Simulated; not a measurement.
# ClF3, BLYP: a self-consistent calculation at fixed positions

Program: an electronic-structure code (development build), plane waves with its own PAW datasets. The system is an isolated atom, molecule or cluster in a periodic box.

## Input

Lengths are in Å, energies in eV and positions fractional. Keys for the starting density, mixing and convergence are left out.

```yaml
crystal:
  lattice:
    - [13.53298, 0.0, 0.0]
    - [0.0, 13.53298, 0.0]
    - [0.0, 0.0, 13.53298]
  atoms:
    - { symbol: Cl, position: [0.5, 0.5, 0.5] }
    - { symbol: F, position: [0.601146571, 0.5, 0.541552712] }
    - { symbol: F, position: [0.449426715, 0.5875955, 0.541552712] }
    - { symbol: F, position: [0.449426715, 0.4124045, 0.541552712] }
kpoints:
  mp_grid: { grid: [1, 1, 1], shift: [0.0, 0.0, 0.0] }
magnetization:
  spin_polarized: false
scf:
  occupations: { method: fermi_dirac }
  lower_state_search: "off"
hamiltonian:
  pseudopotentials: { kind: paw }
  xc: blyp
basis:
  ecutwfc: 420
```

## Result

- Free energy: -3502.0590 eV per cell, -875.5147 eV per atom (its zero depends on the PAW datasets)
- Energy extrapolated to zero smearing: -3501.8680 eV per cell
- Valence electrons: 28
- k-points at the start of the run: 1
- Spin: not polarised

Electrons near each atom are the smooth valence density's integral over a sphere (radii in Å: Cl 1.28, F 0.96). The spheres may overlap, only waves up to 11 Å⁻¹ are summed, and the values aren't ionic charges.

| Atom | Electrons |
|---|---|
| Cl 1 | 9.54 |
| F 2 | 6.91 |
| F 3 | 6.91 |
| F 4 | 6.91 |

Long-wave Fourier components of the smooth valence density, as its integral over the cell times exp(-iG·r), in electrons:

| h k l | d, Å | Re | Im |
|---|---|---|---|
| 0 0 1 | 13.533 | -26.7 | 5.35 |
| 0 1 0 | 13.533 | -25.3 | 0.00 |
| 1 0 0 | 13.533 | -25.3 | -0.22 |
| 0 1 1 | 9.569 | 24.2 | -4.74 |
| 0 1 -1 | 9.569 | 24.2 | 4.74 |
| 1 0 1 | 9.569 | 24.2 | -4.53 |
| 1 0 -1 | 9.569 | 24.1 | 4.96 |
| 1 1 0 | 9.569 | 22.9 | -0.43 |
| 1 -1 0 | 9.569 | 22.9 | -0.43 |
| 1 1 1 | 7.813 | -21.7 | 4.58 |
| 1 1 -1 | 7.813 | -22.0 | -3.77 |
| 1 -1 1 | 7.813 | -21.7 | 4.58 |
| 1 -1 -1 | 7.813 | -22.0 | -3.77 |
| 0 0 2 | 6.766 | 23.1 | -9.89 |

This state isn't known to be the ground state.
